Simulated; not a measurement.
# Li, PBE: a self-consistent calculation at fixed positions

Program: an electronic-structure code (development build), plane waves with its own PAW datasets. The system is an isolated atom, molecule or cluster in a periodic box.

## Input

Lengths are in Å, energies in eV and positions fractional. Keys for the starting density, mixing and convergence are left out.

```yaml
crystal:
  lattice:
    - [8.8529, 0.0, 0.0]
    - [0.0, 9.380011, 0.0]
    - [0.0, 0.0, 10.016148]
  atoms:
    - { symbol: Li, position: [0.267553, 0.260236, 0.698666] }
kpoints:
  mp_grid: { grid: [1, 1, 1], shift: [0.0, 0.0, 0.0] }
magnetization:
  spin_polarized: false
scf:
  occupations: { method: fermi_dirac, width: 0.0351 }
  lower_state_search: "off"
hamiltonian:
  pseudopotentials: { kind: paw }
  xc: pbe
basis:
  ecutwfc: 420
```

## Result

- Free energy: -202.8857 eV per cell, -202.8857 eV per atom (its zero depends on the PAW datasets)
- Energy extrapolated to zero smearing: -202.8613 eV per cell
- Valence electrons: 3
- k-points at the start of the run: 1
- Spin: not polarised

Electrons near each atom are the smooth valence density's integral over a sphere (radii in Å: Li 1.40). The spheres may overlap, only waves up to 11 Å⁻¹ are summed, and the values aren't ionic charges.

| Atom | Electrons |
|---|---|
| Li 1 | 2.19 |

Long-wave Fourier components of the smooth valence density, as its integral over the cell times exp(-iG·r), in electrons:

| h k l | d, Å | Re | Im |
|---|---|---|---|
| 0 0 1 | 10.016 | -0.85 | 2.54 |
| 0 1 0 | 9.380 | -0.17 | -2.64 |
| 1 0 0 | 8.853 | -0.29 | -2.58 |
| 0 1 1 | 6.846 | 2.35 | 0.62 |
| 0 1 -1 | 6.846 | -2.25 | 0.92 |
| 1 0 1 | 6.633 | 2.35 | 0.51 |
| 1 0 -1 | 6.633 | -2.18 | 1.01 |
| 1 1 0 | 6.438 | -2.34 | 0.41 |
| 1 -1 0 | 6.438 | 2.37 | -0.11 |
| 1 1 1 | 5.416 | 0.33 | -2.21 |
| 1 1 -1 | 5.416 | 1.07 | 1.97 |
| 1 -1 1 | 5.416 | -0.61 | 2.15 |
| 1 -1 -1 | 5.416 | -0.81 | -2.09 |
| 0 0 2 | 5.008 | -1.75 | -1.31 |

This state isn't known to be the ground state.
